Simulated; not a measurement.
# Ge6Tl6Sm2, r2SCAN: a self-consistent calculation at fixed positions

Program: an electronic-structure code (development build), plane waves with its own PAW datasets. The cell is a known structure type with other elements put in, at an estimated volume. It was generated, and needn't be a real material.

## Input

Lengths are in Å, energies in eV and positions fractional. Keys for the starting density, mixing and convergence are left out.

```yaml
crystal:
  lattice:
    - [0.0, 4.603967, 0.0]
    - [4.603967, 0.0, 0.0]
    - [2.301983, 2.301983, -14.231771]
  atoms:
    - { symbol: Ge, position: [0.0, 0.0, 0.0] }
    - { symbol: Tl, position: [0.5553, 0.0553, 0.8894] }
    - { symbol: Tl, position: [0.0553, 0.5553, 0.8894] }
    - { symbol: Tl, position: [0.4447, 0.9447, 0.1106] }
    - { symbol: Tl, position: [0.9447, 0.4447, 0.1106] }
    - { symbol: Ge, position: [0.75, 0.25, 0.5] }
    - { symbol: Ge, position: [0.25, 0.75, 0.5] }
    - { symbol: Ge, position: [0.1063, 0.1063, 0.7874] }
    - { symbol: Ge, position: [0.8937, 0.8937, 0.2126] }
    - { symbol: Tl, position: [0.1999, 0.1999, 0.6002] }
    - { symbol: Tl, position: [0.8001, 0.8001, 0.3998] }
    - { symbol: Sm, position: [0.3465, 0.3465, 0.307] }
    - { symbol: Sm, position: [0.6535, 0.6535, 0.693] }
    - { symbol: Ge, position: [0.5, 0.5, 0.0] }
kpoints:
  mp_grid: { grid: [4, 4, 2], shift: [0.5, 0.5, 0.5] }
magnetization:
  spin_polarized: false
scf:
  occupations: { method: fermi_dirac }
  lower_state_search: standard
hamiltonian:
  pseudopotentials: { kind: paw }
  xc: r2scan
basis:
  ecutwfc: 500
```

## Result

- Free energy: -111068.9870 eV per cell, -7933.4991 eV per atom (its zero depends on the PAW datasets)
- Energy extrapolated to zero smearing: -111068.8279 eV per cell
- Valence electrons: 194
- k-points at the start of the run: 10
- Spin: not polarised

Electrons near each atom are the smooth valence density's integral over a sphere (radii in Å: Ge 1.40, Tl 1.40, Sm 1.40). The spheres may overlap, only waves up to 11 Å⁻¹ are summed, and the values aren't ionic charges.

| Atom | Electrons |
|---|---|
| Ge 1 | 13.19 |
| Tl 2 | 11.58 |
| Tl 3 | 11.58 |
| Tl 4 | 11.58 |
| Tl 5 | 11.58 |
| Ge 6 | 12.97 |
| Ge 7 | 12.97 |
| Ge 8 | 13.05 |
| Ge 9 | 13.05 |
| Tl 10 | 11.57 |
| Tl 11 | 11.57 |
| Sm 12 | 13.63 |
| Sm 13 | 13.63 |
| Ge 14 | 13.09 |

Long-wave Fourier components of the smooth valence density, as its integral over the cell times exp(-iG·r), in electrons:

| h k l | d, Å | Re | Im |
|---|---|---|---|
| 0 0 1 | 14.232 | 13.9 | 0.00 |
| 0 0 2 | 7.116 | 22.8 | 0.00 |
| 0 0 3 | 4.744 | -7.42 | 0.00 |
| 0 1 0 | 4.545 | 11.0 | 0.00 |
| 0 1 1 | 4.545 | 11.0 | 0.00 |
| 1 0 0 | 4.545 | 11.0 | 0.00 |
| 1 0 1 | 4.545 | 11.0 | 0.00 |
| 0 1 2 | 4.142 | -2.80 | 0.00 |
| 0 1 -1 | 4.142 | -2.80 | 0.00 |
| 1 0 2 | 4.142 | -2.80 | 0.00 |
| 1 0 -1 | 4.142 | -2.80 | 0.00 |
| 0 1 3 | 3.580 | -6.70 | 0.00 |
| 0 1 -2 | 3.580 | -6.70 | 0.00 |
| 1 0 3 | 3.580 | -6.70 | 0.00 |

This state isn't known to be the ground state.
